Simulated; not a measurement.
# N8FeW2Li2, LDA: a self-consistent calculation at fixed positions

Program: an electronic-structure code (development build), plane waves with its own PAW datasets. The cell is a known structure type with other elements put in, at an estimated volume. It was generated, and needn't be a real material.

## Input

Lengths are in Å, energies in eV and positions fractional. Keys for the starting density, mixing and convergence are left out.

```yaml
crystal:
  lattice:
    - [5.07132336, 0.0, 0.0]
    - [2.49855765, 5.24239749, 0.0]
    - [-0.15443318, 2.2898746, 5.61000598]
  atoms:
    - { symbol: "N", position: [0.033, 0.2413, 0.9237] }
    - { symbol: "N", position: [0.967, 0.7587, 0.0763] }
    - { symbol: Fe, position: [0.5, 0.0, 0.0], spin: 4.0 }
    - { symbol: W, position: [0.7374, 0.5335, 0.6644], spin: 1.0 }
    - { symbol: W, position: [0.2626, 0.4665, 0.3356], spin: 1.0 }
    - { symbol: "N", position: [0.5492, 0.2783, 0.6668] }
    - { symbol: "N", position: [0.4508, 0.7217, 0.3332] }
    - { symbol: "N", position: [0.9554, 0.726, 0.5409] }
    - { symbol: "N", position: [0.0446, 0.274, 0.4591] }
    - { symbol: "N", position: [0.4868, 0.7506, 0.8065] }
    - { symbol: "N", position: [0.5132, 0.2494, 0.1935] }
    - { symbol: Li, position: [0.977, 0.074, 0.257] }
    - { symbol: Li, position: [0.023, 0.926, 0.743] }
kpoints:
  mp_grid: { grid: [4, 4, 3], shift: [0.5, 0.5, 0.0] }
magnetization:
  spin_polarized: true
scf:
  occupations: { method: fermi_dirac }
hamiltonian:
  pseudopotentials: { kind: paw }
  xc: lda
basis:
  ecutwfc: 420
```

## Result

- Free energy: -28066.6767 eV per cell, -2158.9751 eV per atom (its zero depends on the PAW datasets)
- Energy extrapolated to zero smearing: -28066.5360 eV per cell
- Valence electrons: 90
- k-points at the start of the run: 24
- Spin: collinear
- Total spin moment of the cell: about -0.7 μB

Electrons near each atom are the smooth valence density's integral over a sphere (radii in Å: N 1.02, Fe 1.40, W 1.40, Li 1.40). The spheres may overlap, only waves up to 11 Å⁻¹ are summed, and the values aren't ionic charges. The spin moments are the program's own, from other spheres that don't overlap.

| Atom | Electrons | Spin moment, μB |
|---|---|---|
| N 1 | 4.73 | -0.26 |
| N 2 | 4.73 | -0.26 |
| Fe 3 | 15.43 | 2.52 |
| W 4 | 13.48 | 0.05 |
| W 5 | 13.48 | 0.05 |
| N 6 | 4.70 | -0.45 |
| N 7 | 4.70 | -0.45 |
| N 8 | 4.72 | -0.43 |
| N 9 | 4.72 | -0.43 |
| N 10 | 4.76 | -0.27 |
| N 11 | 4.76 | -0.27 |
| Li 12 | 3.33 | -0.01 |
| Li 13 | 3.33 | -0.01 |

Long-wave Fourier components of the smooth valence density, as its integral over the cell times exp(-iG·r), in electrons:

| h k l | d, Å | Re | Im |
|---|---|---|---|
| 0 0 1 | 5.610 | 0.38 | 0.00 |
| 0 1 0 | 4.854 | -4.96 | 0.00 |
| 0 1 1 | 4.639 | 21.2 | 0.00 |
| 1 1 0 | 4.499 | -11.9 | 0.00 |
| 1 0 0 | 4.489 | -10.5 | 0.00 |
| 1 0 -1 | 3.898 | 4.71 | 0.00 |
| 1 1 1 | 3.806 | 6.04 | 0.00 |
| 1 1 -1 | 3.273 | -25.4 | 0.00 |
| 1 0 1 | 3.211 | -24.5 | 0.00 |
| 0 1 -1 | 3.131 | 24.4 | 0.00 |
| 0 1 2 | 2.961 | 15.9 | 0.00 |
| 1 -1 -1 | 2.849 | -23.7 | 0.00 |
| 1 2 1 | 2.818 | -24.0 | 0.00 |
| 0 0 2 | 2.805 | 1.97 | 0.00 |

This state isn't known to be the ground state.
